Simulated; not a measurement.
# Cr2O4BrGd, PBE +U: a self-consistent calculation at fixed positions

Program: an electronic-structure code (development build), plane waves with its own PAW datasets. The cell is a known structure type with other elements put in, at an estimated volume. It was generated, and needn't be a real material.

## Input

Lengths are in Å, energies in eV and positions fractional. Keys for the starting density, mixing and convergence are left out.

```yaml
crystal:
  lattice:
    - [3.550646, 0.0, 0.0]
    - [0.0, 3.550646, 0.0]
    - [0.0, 0.0, 8.173503]
  atoms:
    - { symbol: Cr, position: [0.5, 0.5, 0.7176], spin: 3.0 }
    - { symbol: Cr, position: [0.5, 0.5, 0.2824], spin: 3.0 }
    - { symbol: O, position: [0.5, 0.0, 0.843] }
    - { symbol: O, position: [0.0, 0.5, 0.843] }
    - { symbol: O, position: [0.5, 0.0, 0.157] }
    - { symbol: O, position: [0.0, 0.5, 0.157] }
    - { symbol: Br, position: [0.0, 0.0, 0.5] }
    - { symbol: Gd, position: [0.0, 0.0, 0.0], spin: 7.0 }
kpoints:
  mp_grid: { grid: [5, 5, 3], shift: [0.0, 0.0, 0.0] }
magnetization:
  spin_polarized: true
scf:
  occupations: { method: fermi_dirac }
hamiltonian:
  pseudopotentials: { kind: paw }
  xc: pbe
  hubbard:
    sites:
      - { species: Cr, l: d, u_eff: 2.81 }
      - { species: Gd, l: f, u_eff: 5.04 }
    projectors: all-electron-ortho-atomic
basis:
  ecutwfc: 420
```

## Result

- Free energy: -21139.7050 eV per cell, -2642.4631 eV per atom (its zero depends on the PAW datasets)
- Energy extrapolated to zero smearing: -21139.6521 eV per cell
- Valence electrons: 77
- k-points at the start of the run: 12
- Spin: collinear
- Total spin moment of the cell: about 13.0 μB

Electrons near each atom are the smooth valence density's integral over a sphere (radii in Å: Cr 1.40, O 0.95, Br 1.40, Gd 1.40). The spheres may overlap, only waves up to 11 Å⁻¹ are summed, and the values aren't ionic charges. The spin moments are the program's own, from other spheres that don't overlap.

| Atom | Electrons | Spin moment, μB |
|---|---|---|
| Cr 1 | 13.28 | 2.82 |
| Cr 2 | 13.28 | 2.82 |
| O 3 | 5.75 | -0.23 |
| O 4 | 5.75 | -0.23 |
| O 5 | 5.75 | -0.23 |
| O 6 | 5.75 | -0.23 |
| Br 7 | 6.11 | 0.01 |
| Gd 8 | 16.40 | 6.74 |

Long-wave Fourier components of the smooth valence density, as its integral over the cell times exp(-iG·r), in electrons:

| h k l | d, Å | Re | Im |
|---|---|---|---|
| 0 0 1 | 8.174 | 17.8 | 0.00 |
| 0 0 2 | 4.087 | -10.9 | 0.00 |
| 0 1 0 | 3.551 | -4.59 | 0.00 |
| 1 0 0 | 3.551 | -4.59 | 0.00 |
| 0 1 1 | 3.257 | 11.9 | 0.00 |
| 0 1 -1 | 3.257 | 11.9 | 0.00 |
| 1 0 1 | 3.257 | 11.9 | 0.00 |
| 1 0 -1 | 3.257 | 11.9 | 0.00 |
| 0 0 3 | 2.724 | 0.51 | 0.00 |
| 0 1 2 | 2.680 | 27.6 | 0.00 |
| 0 1 -2 | 2.680 | 27.6 | 0.00 |
| 1 0 2 | 2.680 | 27.6 | 0.00 |
| 1 0 -2 | 2.680 | 27.6 | 0.00 |
| 1 1 0 | 2.511 | 11.4 | 0.00 |

This state isn't known to be the ground state.
